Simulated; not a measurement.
# Gd3Ag3Ge3, a composed functional: a self-consistent calculation at fixed positions

Program: an electronic-structure code (development build), plane waves with its own PAW datasets. The cell is a slab in vacuum. It was generated, and needn't be a real material.

## Input

Lengths are in Å, energies in eV and positions fractional. Keys for the starting density, mixing and convergence are left out.

```yaml
crystal:
  lattice:
    - [8.537257, 0.0, 0.0]
    - [-3.171471, 6.623452, 0.0]
    - [0.0, 0.0, 19.98375117]
  atoms:
    - { symbol: Gd, position: [0.252044, 0.92777, 0.4974207] }
    - { symbol: Gd, position: [0.37615, 0.484952, 0.52720249] }
    - { symbol: Gd, position: [0.981762, 0.39724, 0.42534557] }
    - { symbol: Ag, position: [0.649484, 0.950628, 0.47165056] }
    - { symbol: Ag, position: [0.993532, 0.141812, 0.5594145] }
    - { symbol: Ag, position: [0.822027, 0.675433, 0.51529851] }
    - { symbol: Ge, position: [0.580056, 0.284062, 0.45728016] }
    - { symbol: Ge, position: [0.041874, 0.531926, 0.57465443] }
    - { symbol: Ge, position: [0.955175, 0.979791, 0.42823903] }
kpoints:
  mp_grid: { grid: [3, 3, 1], shift: [0.0, 0.0, 0.0] }
magnetization:
  spin_polarized: false
scf:
  occupations: { method: gaussian, width: 0.2754 }
hamiltonian:
  pseudopotentials: { kind: paw }
  xc: { exchange: r2scan, correlation: pbesol }
efield:
  axis: 3
  dipole_correction: true
  amplitude: 0.094
basis:
  ecutwfc: 500
```

## Result

- Free energy: -63807.4137 eV per cell, -7089.7126 eV per atom (its zero depends on the PAW datasets)
- Energy extrapolated to zero smearing: -63807.1798 eV per cell
- Valence electrons: 153
- k-points at the start of the run: 5
- Spin: not polarised

Electrons near each atom are the smooth valence density's integral over a sphere (radii in Å: Gd 1.40, Ag 1.40, Ge 1.40). The spheres may overlap, only waves up to 11 Å⁻¹ are summed, and the values aren't ionic charges.

| Atom | Electrons |
|---|---|
| Gd 1 | 15.78 |
| Gd 2 | 15.77 |
| Gd 3 | 15.79 |
| Ag 4 | 18.00 |
| Ag 5 | 17.97 |
| Ag 6 | 17.99 |
| Ge 7 | 12.75 |
| Ge 8 | 12.74 |
| Ge 9 | 12.82 |

Long-wave Fourier components of the smooth valence density, as its integral over the cell times exp(-iG·r), in electrons:

| h k l | d, Å | Re | Im |
|---|---|---|---|
| 0 0 1 | 19.984 | -144 | -3.41 |
| 0 0 2 | 9.992 | 119 | 5.69 |
| 1 0 0 | 7.700 | 33.2 | 12.1 |
| 1 0 1 | 7.185 | -20.0 | -8.02 |
| 1 0 -1 | 7.185 | -36.1 | -14.9 |
| 0 0 3 | 6.661 | -85.1 | -6.21 |
| 1 -1 0 | 6.634 | 3.12 | 10.7 |
| 0 1 0 | 6.623 | 3.20 | -5.17 |
| 1 -1 1 | 6.296 | -5.93 | -5.44 |
| 1 -1 -1 | 6.296 | -1.92 | -11.8 |
| 0 1 1 | 6.287 | -7.18 | -4.29 |
| 0 1 -1 | 6.287 | -0.62 | 10.9 |
| 1 0 2 | 6.099 | -0.24 | 2.69 |
| 1 0 -2 | 6.099 | 28.8 | 16.5 |

This state isn't known to be the ground state.
